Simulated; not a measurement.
# Ga4S, r2SCAN with spin-orbit coupling: a self-consistent calculation at fixed positions

Program: an electronic-structure code (development build), plane waves with its own PAW datasets. The cell is a known structure type with other elements put in, then strained and with its atoms displaced. It was generated, and needn't be a real material.

## Input

Lengths are in Å, energies in eV and positions fractional. Keys for the starting density, mixing and convergence are left out.

```yaml
crystal:
  lattice:
    - [-0.034055, 4.407042, 0.049431]
    - [4.506448, -0.034055, -0.051689]
    - [2.298792, 2.126632, -5.210746]
  atoms:
    - { symbol: Ga, position: [0.384706, 0.378553, 0.236024] }
    - { symbol: Ga, position: [0.61512, 0.607059, 0.758506] }
    - { symbol: S, position: [0.993739, 0.996878, 0.007958] }
    - { symbol: Ga, position: [0.759663, 0.236695, 0.498626] }
    - { symbol: Ga, position: [0.250254, 0.766079, 0.503955] }
kpoints:
  mp_grid: { grid: [5, 5, 4], shift: [0.0, 0.5, 0.5] }
magnetization:
  noncollinear: true
  spin_orbit: true
scf:
  occupations: { method: fermi_dirac }
hamiltonian:
  pseudopotentials: { kind: paw_fr }
  xc: r2scan
basis:
  ecutwfc: 500
```

## Result

- Free energy: -16055.3752 eV per cell, -3211.0750 eV per atom (its zero depends on the PAW datasets)
- Energy extrapolated to zero smearing: -16055.3385 eV per cell
- Valence electrons: 58
- k-points at the start of the run: 50
- Spin: spinor wavefunctions, with every site's spin moment under 0.01 μB

Electrons near each atom are the smooth valence density's integral over a sphere (radii in Å: Ga 1.40, S 1.32). The spheres may overlap, only waves up to 11 Å⁻¹ are summed, and the values aren't ionic charges.

| Atom | Electrons |
|---|---|
| Ga 1 | 11.99 |
| Ga 2 | 12.02 |
| S 3 | 4.97 |
| Ga 4 | 11.91 |
| Ga 5 | 11.91 |

Long-wave Fourier components of the smooth valence density, as its integral over the cell times exp(-iG·r), in electrons:

| h k l | d, Å | Re | Im |
|---|---|---|---|
| 0 0 1 | 5.208 | -16.2 | -0.01 |
| 0 1 1 | 4.170 | -13.2 | -1.01 |
| 0 1 0 | 4.100 | -9.85 | -0.65 |
| 1 0 0 | 4.091 | -11.1 | 0.13 |
| 1 0 1 | 4.025 | -11.2 | -0.30 |
| 1 -1 0 | 3.174 | 3.08 | -0.36 |
| 1 1 1 | 3.127 | 2.92 | 2.08 |
| 0 1 2 | 2.781 | 15.7 | 0.68 |
| 1 0 -1 | 2.757 | 11.9 | 0.05 |
| 1 -1 -1 | 2.750 | 20.3 | -0.15 |
| 0 1 -1 | 2.720 | 11.2 | 0.46 |
| 1 0 2 | 2.698 | 13.0 | 0.27 |
| 1 1 2 | 2.681 | 19.1 | -1.03 |
| 1 1 0 | 2.680 | 21.1 | -0.46 |

This state isn't known to be the ground state.
